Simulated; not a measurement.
# F3InMn, a composed functional: a self-consistent calculation at fixed positions

Program: an electronic-structure code (development build), plane waves with its own PAW datasets. The cell is a known structure type with other elements put in, at an estimated volume. It was generated, and needn't be a real material.

## Input

Lengths are in Å, energies in eV and positions fractional. Keys for the starting density, mixing and convergence are left out.

```yaml
crystal:
  lattice:
    - [3.99022367, 0.0, 0.0]
    - [0.0, 3.99022367, 0.0]
    - [0.0, 0.0, 3.99022367]
  atoms:
    - { symbol: F, position: [0.5, 0.0, 0.0], spin: 0.0 }
    - { symbol: F, position: [0.0, 0.5, 0.0], spin: 0.0 }
    - { symbol: F, position: [0.0, 0.0, 0.5], spin: 0.0 }
    - { symbol: In, position: [0.5, 0.5, 0.5], spin: 0.0 }
    - { symbol: Mn, position: [0.0, 0.0, 0.0], spin: 4.5 }
kpoints:
  mp_grid: { grid: [3, 3, 3], shift: [0, 0, 0] }
magnetization:
  spin_polarized: true
scf:
  occupations: { method: fermi_dirac, width: 0.0293 }
hamiltonian:
  pseudopotentials: { kind: paw }
  xc:
    exchange: pbe
    correlation: pbe
    exx: [{ coeff: 0.151, omega: 0.575 }, { coeff: 0.081 }]
basis:
  ecutwfc: 420
```

## Result

The hybrid ran on the mesh above. Its free energy and density were then corrected to a 5×5×5 mesh, by adding the change that a PBE run showed between the two meshes.

- Free energy: -11924.7886 eV per cell, -2384.9577 eV per atom (its zero depends on the PAW datasets)
- Valence electrons: 49
- k-points at the start of the run: 4
- Spin: collinear
- Total spin moment of the cell: about 5.0 μB

Electrons near each atom are the smooth valence density's integral over a sphere (radii in Å: F 0.96, In 1.40, Mn 1.40). The spheres may overlap, only waves up to 11 Å⁻¹ are summed, and the values aren't ionic charges. The spin moments are the program's own, from other spheres that don't overlap.

| Atom | Electrons | Spin moment, μB |
|---|---|---|
| F 1 | 6.79 | 0.09 |
| F 2 | 6.79 | 0.09 |
| F 3 | 6.79 | 0.09 |
| In 4 | 11.28 | 0.00 |
| Mn 5 | 14.79 | 4.09 |

Long-wave Fourier components of the smooth valence density, as its integral over the cell times exp(-iG·r), in electrons:

| h k l | d, Å | Re | Im |
|---|---|---|---|
| 0 0 1 | 3.990 | 8.73 | 0.00 |
| 0 1 0 | 3.990 | 8.73 | 0.00 |
| 1 0 0 | 3.990 | 8.73 | 0.00 |
| 0 1 1 | 2.821 | 11.8 | 0.00 |
| 0 1 -1 | 2.821 | 11.8 | 0.00 |
| 1 0 1 | 2.821 | 11.8 | 0.00 |
| 1 0 -1 | 2.821 | 11.8 | 0.00 |
| 1 1 0 | 2.821 | 11.8 | 0.00 |
| 1 -1 0 | 2.821 | 11.8 | 0.00 |
| 1 1 1 | 2.304 | -10.9 | 0.00 |
| 1 1 -1 | 2.304 | -10.9 | 0.00 |
| 1 -1 1 | 2.304 | -10.9 | 0.00 |
| 1 -1 -1 | 2.304 | -10.9 | 0.00 |
| 0 0 2 | 1.995 | 24.4 | 0.00 |

This state isn't known to be the ground state.
